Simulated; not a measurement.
# NaClZr2F11, PBE: a self-consistent calculation at fixed positions

Program: an electronic-structure code (development build), plane waves with its own PAW datasets. The cell is a known structure type with other elements put in, at an estimated volume. It was generated, and needn't be a real material.

## Input

Lengths are in Å, energies in eV and positions fractional. Keys for the starting density, mixing and convergence are left out.

```yaml
crystal:
  lattice:
    - [4.691017, 3.480631, 0.0]
    - [4.691017, -3.480631, 0.0]
    - [3.526858, 0.0, -7.161212]
  atoms:
    - { symbol: Na, position: [0.0, 0.0, 0.0] }
    - { symbol: Cl, position: [0.0, 0.0, 0.5] }
    - { symbol: Zr, position: [0.50168, 0.50168, 0.76714] }
    - { symbol: Zr, position: [0.49832, 0.49832, 0.23286] }
    - { symbol: F, position: [0.5, 0.5, 0.5] }
    - { symbol: F, position: [0.331, 0.669, 0.0] }
    - { symbol: F, position: [0.669, 0.331, 0.0] }
    - { symbol: F, position: [0.2537, 0.2537, 0.3511] }
    - { symbol: F, position: [0.7463, 0.7463, 0.6489] }
    - { symbol: F, position: [0.2652, 0.2652, 0.8918] }
    - { symbol: F, position: [0.7348, 0.7348, 0.1082] }
    - { symbol: F, position: [0.222, 0.8012, 0.6926] }
    - { symbol: F, position: [0.1988, 0.778, 0.3074] }
    - { symbol: F, position: [0.778, 0.1988, 0.3074] }
    - { symbol: F, position: [0.8012, 0.222, 0.6926] }
kpoints:
  mp_grid: { grid: [4, 4, 3], shift: [0.0, 0.0, 0.0] }
magnetization:
  spin_polarized: false
scf:
  occupations: { method: fermi_dirac, width: 0.075 }
  lower_state_search: "off"
hamiltonian:
  pseudopotentials: { kind: paw }
  xc: pbe
basis:
  ecutwfc: 420
```

## Result

- Free energy: -19835.9405 eV per cell, -1322.3960 eV per atom (its zero depends on the PAW datasets)
- Energy extrapolated to zero smearing: -19835.8213 eV per cell
- Valence electrons: 117
- k-points at the start of the run: 17
- Spin: not polarised

Electrons near each atom are the smooth valence density's integral over a sphere (radii in Å: Na 1.40, Cl 1.28, Zr 1.40, F 0.96). The spheres may overlap, only waves up to 11 Å⁻¹ are summed, and the values aren't ionic charges.

| Atom | Electrons |
|---|---|
| Na 1 | 8.31 |
| Cl 2 | 5.82 |
| Zr 3 | 10.17 |
| Zr 4 | 10.17 |
| F 5 | 6.74 |
| F 6 | 6.74 |
| F 7 | 6.74 |
| F 8 | 6.67 |
| F 9 | 6.67 |
| F 10 | 6.72 |
| F 11 | 6.72 |
| F 12 | 6.66 |
| F 13 | 6.66 |
| F 14 | 6.66 |
| F 15 | 6.66 |

Long-wave Fourier components of the smooth valence density, as its integral over the cell times exp(-iG·r), in electrons:

| h k l | d, Å | Re | Im |
|---|---|---|---|
| 0 0 1 | 7.161 | 4.19 | 0.00 |
| 0 1 0 | 5.364 | -12.6 | 0.00 |
| 1 0 0 | 5.364 | -12.6 | 0.00 |
| 0 1 1 | 5.026 | -4.11 | 0.00 |
| 1 0 1 | 5.026 | -4.11 | 0.00 |
| 1 1 1 | 4.630 | 2.45 | 0.00 |
| 1 1 0 | 4.208 | 45.9 | 0.00 |
| 1 0 -1 | 3.809 | 0.64 | 0.00 |
| 0 1 -1 | 3.809 | 0.64 | 0.00 |
| 1 1 2 | 3.632 | -6.04 | 0.00 |
| 0 0 2 | 3.581 | -3.22 | 0.00 |
| 1 -1 0 | 3.481 | 26.7 | 0.00 |
| 0 1 2 | 3.462 | 30.0 | 0.00 |
| 1 0 2 | 3.462 | 30.0 | 0.00 |

This state isn't known to be the ground state.
